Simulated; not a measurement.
# Rh4Cr2B4, PBEsol: a self-consistent calculation at fixed positions

Program: an electronic-structure code (development build), plane waves with its own PAW datasets. The cell is a known structure type with other elements put in, at an estimated volume. It was generated, and needn't be a real material.

## Input

Lengths are in Å, energies in eV and positions fractional. Keys for the starting density, mixing and convergence are left out.

```yaml
crystal:
  lattice:
    - [0.0, 4.202273, 2.677669]
    - [0.0, -4.202273, 2.677669]
    - [4.771429, 0.0, -2.677669]
  atoms:
    - { symbol: Rh, position: [0.3699, 0.3699, 0.7398] }
    - { symbol: Rh, position: [0.6301, 0.6301, 0.2602] }
    - { symbol: Rh, position: [0.3801, 0.8801, 0.7602] }
    - { symbol: Rh, position: [0.1199, 0.6199, 0.2398] }
    - { symbol: Cr, position: [0.0, 0.0, 0.0] }
    - { symbol: Cr, position: [0.75, 0.25, 0.5] }
    - { symbol: B, position: [0.328, 0.672, 0.0] }
    - { symbol: B, position: [0.672, 0.328, 0.0] }
    - { symbol: B, position: [0.422, 0.578, 0.5] }
    - { symbol: B, position: [0.078, 0.922, 0.5] }
kpoints:
  mp_grid: { grid: [5, 5, 4], shift: [0.0, 0.0, 0.5] }
magnetization:
  spin_polarized: false
scf:
  occupations: { method: fermi_dirac, width: 0.0223 }
  lower_state_search: "off"
hamiltonian:
  pseudopotentials: { kind: paw }
  xc: pbesol
basis:
  ecutwfc: 420
```

## Result

- Free energy: -32656.6365 eV per cell, -3265.6637 eV per atom (its zero depends on the PAW datasets)
- Energy extrapolated to zero smearing: -32656.6263 eV per cell
- Valence electrons: 108
- k-points at the start of the run: 30
- Spin: not polarised

Electrons near each atom are the smooth valence density's integral over a sphere (radii in Å: Rh 1.40, Cr 1.40, B 1.15). The spheres may overlap, only waves up to 11 Å⁻¹ are summed, and the values aren't ionic charges.

| Atom | Electrons |
|---|---|
| Rh 1 | 17.68 |
| Rh 2 | 17.68 |
| Rh 3 | 17.68 |
| Rh 4 | 17.68 |
| Cr 5 | 13.05 |
| Cr 6 | 13.05 |
| B 7 | 4.07 |
| B 8 | 4.07 |
| B 9 | 4.07 |
| B 10 | 4.07 |

Long-wave Fourier components of the smooth valence density, as its integral over the cell times exp(-iG·r), in electrons:

| h k l | d, Å | Re | Im |
|---|---|---|---|
| 0 1 0 | 4.082 | -8.69 | 8.69 |
| 0 1 -1 | 4.082 | -8.69 | -8.69 |
| 1 0 0 | 4.082 | -8.69 | -8.69 |
| 1 0 -1 | 4.082 | -8.69 | 8.69 |
| 1 -1 1 | 3.154 | 13.0 | 0.00 |
| 1 -1 -1 | 3.154 | 13.0 | 0.00 |
| 0 1 1 | 2.601 | 21.8 | 21.8 |
| 0 1 -2 | 2.601 | 21.8 | -21.8 |
| 1 0 1 | 2.601 | 21.8 | -21.8 |
| 1 0 -2 | 2.601 | 21.8 | 21.8 |
| 1 -2 0 | 2.402 | -2.05 | 2.05 |
| 1 -2 1 | 2.402 | -2.05 | -2.05 |
| 2 -1 0 | 2.402 | -2.05 | 2.05 |
| 2 -1 -1 | 2.402 | -2.05 | -2.05 |

This state isn't known to be the ground state.
